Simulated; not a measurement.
# Co3Pd3Mn3, a composed functional: a self-consistent calculation at fixed positions

Program: an electronic-structure code (development build), plane waves with its own PAW datasets. The cell is a known structure type with other elements put in, at an estimated volume. It was generated, and needn't be a real material.

## Input

Lengths are in Å, energies in eV and positions fractional. Keys for the starting density, mixing and convergence are left out.

```yaml
crystal:
  lattice:
    - [3.134252, 5.428681, 0.0]
    - [-3.134252, 5.428681, 0.0]
    - [0.0, 0.0, 3.377382]
  atoms:
    - { symbol: Co, position: [0.3333, 0.3334, 0.0] }
    - { symbol: Co, position: [0.6667, 0.6666, 0.0] }
    - { symbol: Co, position: [0.0, 0.0, 0.5] }
    - { symbol: Pd, position: [0.2589, 0.7411, 0.0] }
    - { symbol: Pd, position: [0.7411, 0.0, 0.0] }
    - { symbol: Pd, position: [0.0, 0.2589, 0.0] }
    - { symbol: Mn, position: [0.5914, 0.4086, 0.5] }
    - { symbol: Mn, position: [0.4086, 0.0, 0.5] }
    - { symbol: Mn, position: [0.0, 0.5914, 0.5] }
kpoints:
  mp_grid: { grid: [4, 4, 5], shift: [0.0, 0.0, 0.5] }
magnetization:
  spin_polarized: false
scf:
  occupations: { method: fermi_dirac, width: 0.0175 }
  lower_state_search: "off"
hamiltonian:
  pseudopotentials: { kind: paw }
  xc: { exchange: pbe, correlation: vwn5 }
basis:
  ecutwfc: 420
```

## Result

- Free energy: -48312.0833 eV per cell, -5368.0093 eV per atom (its zero depends on the PAW datasets)
- Energy extrapolated to zero smearing: -48312.0702 eV per cell
- Valence electrons: 150
- k-points at the start of the run: 21
- Spin: not polarised

Electrons near each atom are the smooth valence density's integral over a sphere (radii in Å: Co 1.39, Pd 1.40, Mn 1.40). The spheres may overlap, only waves up to 11 Å⁻¹ are summed, and the values aren't ionic charges.

| Atom | Electrons |
|---|---|
| Co 1 | 17.11 |
| Co 2 | 17.11 |
| Co 3 | 17.48 |
| Pd 4 | 17.70 |
| Pd 5 | 17.70 |
| Pd 6 | 17.70 |
| Mn 7 | 14.55 |
| Mn 8 | 14.55 |
| Mn 9 | 14.55 |

Long-wave Fourier components of the smooth valence density, as its integral over the cell times exp(-iG·r), in electrons:

| h k l | d, Å | Re | Im |
|---|---|---|---|
| 0 1 0 | 5.429 | 4.84 | 0.00 |
| 1 1 0 | 5.429 | 4.86 | 0.00 |
| 1 0 0 | 5.429 | 4.86 | 0.00 |
| 0 0 1 | 3.377 | 17.9 | 0.00 |
| 1 2 0 | 3.134 | 11.9 | 4.04 |
| 1 -1 0 | 3.134 | 11.9 | 4.04 |
| 2 1 0 | 3.134 | 11.9 | -4.04 |
| 0 1 1 | 2.868 | -7.86 | 0.00 |
| 0 1 -1 | 2.868 | -7.86 | 0.00 |
| 1 0 1 | 2.868 | -7.85 | 0.00 |
| 1 0 -1 | 2.868 | -7.85 | 0.00 |
| 1 1 1 | 2.868 | -7.85 | 0.00 |
| 1 1 -1 | 2.868 | -7.85 | 0.00 |
| 0 2 0 | 2.714 | 7.22 | 0.00 |

This state isn't known to be the ground state.
